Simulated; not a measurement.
# Ca2C2O8, PBE: a self-consistent calculation at fixed positions

Program: an electronic-structure code (development build), plane waves with its own PAW datasets. The cell is a known structure type with other elements put in, at an estimated volume. It was generated, and needn't be a real material.

## Input

Lengths are in Å, energies in eV and positions fractional. Keys for the starting density, mixing and convergence are left out.

```yaml
crystal:
  lattice:
    - [-3.590438, 3.590438, 3.139776]
    - [3.590438, -3.590438, 3.139776]
    - [3.590438, 3.590438, -3.139776]
  atoms:
    - { symbol: Ca, position: [0.0, 0.0, 0.0] }
    - { symbol: Ca, position: [0.75, 0.25, 0.5] }
    - { symbol: C, position: [0.5, 0.5, 0.0] }
    - { symbol: C, position: [0.25, 0.75, 0.5] }
    - { symbol: O, position: [0.51, 0.34, 0.17] }
    - { symbol: O, position: [0.09, 0.42, 0.33] }
    - { symbol: O, position: [0.17, 0.34, 0.83] }
    - { symbol: O, position: [0.09, 0.76, 0.67] }
    - { symbol: O, position: [0.24, 0.91, 0.33] }
    - { symbol: O, position: [0.66, 0.49, 0.83] }
    - { symbol: O, position: [0.58, 0.91, 0.67] }
    - { symbol: O, position: [0.66, 0.83, 0.17] }
kpoints:
  mp_grid: { grid: [4, 4, 4], shift: [0.5, 0.5, 0.5] }
magnetization:
  spin_polarized: false
scf:
  occupations: { method: methfessel_paxton, width: 0.0717 }
  lower_state_search: "off"
hamiltonian:
  pseudopotentials: { kind: paw }
  xc: pbe
basis:
  ecutwfc: 420
```

## Result

- Free energy: -8666.2272 eV per cell, -722.1856 eV per atom (its zero depends on the PAW datasets)
- Energy extrapolated to zero smearing: -8666.2276 eV per cell
- Valence electrons: 76
- k-points at the start of the run: 11
- Spin: not polarised

Electrons near each atom are the smooth valence density's integral over a sphere (radii in Å: Ca 1.40, C 1.06, O 0.95). The spheres may overlap, only waves up to 11 Å⁻¹ are summed, and the values aren't ionic charges.

| Atom | Electrons |
|---|---|
| Ca 1 | 8.46 |
| Ca 2 | 8.46 |
| C 3 | 3.95 |
| C 4 | 3.95 |
| O 5 | 5.51 |
| O 6 | 5.51 |
| O 7 | 5.51 |
| O 8 | 5.51 |
| O 9 | 5.51 |
| O 10 | 5.51 |
| O 11 | 5.51 |
| O 12 | 5.51 |

Long-wave Fourier components of the smooth valence density, as its integral over the cell times exp(-iG·r), in electrons:

| h k l | d, Å | Re | Im |
|---|---|---|---|
| 0 1 0 | 4.727 | 0.76 | -0.76 |
| 0 1 -1 | 4.727 | 0.76 | 0.76 |
| 1 0 0 | 4.727 | 0.76 | 0.76 |
| 1 0 -1 | 4.727 | 0.76 | -0.76 |
| 1 -1 1 | 3.590 | 26.4 | 0.00 |
| 1 -1 -1 | 3.590 | 26.4 | 0.00 |
| 0 1 1 | 2.859 | -3.41 | -3.41 |
| 0 1 -2 | 2.859 | -3.41 | 3.41 |
| 1 0 1 | 2.859 | -3.41 | 3.41 |
| 1 0 -2 | 2.859 | -3.41 | -3.41 |
| 1 -2 0 | 2.859 | -3.41 | 3.41 |
| 1 -2 1 | 2.859 | -3.41 | -3.41 |
| 2 -1 0 | 2.859 | -3.41 | 3.41 |
| 2 -1 -1 | 2.859 | -3.41 | -3.41 |

This state isn't known to be the ground state.
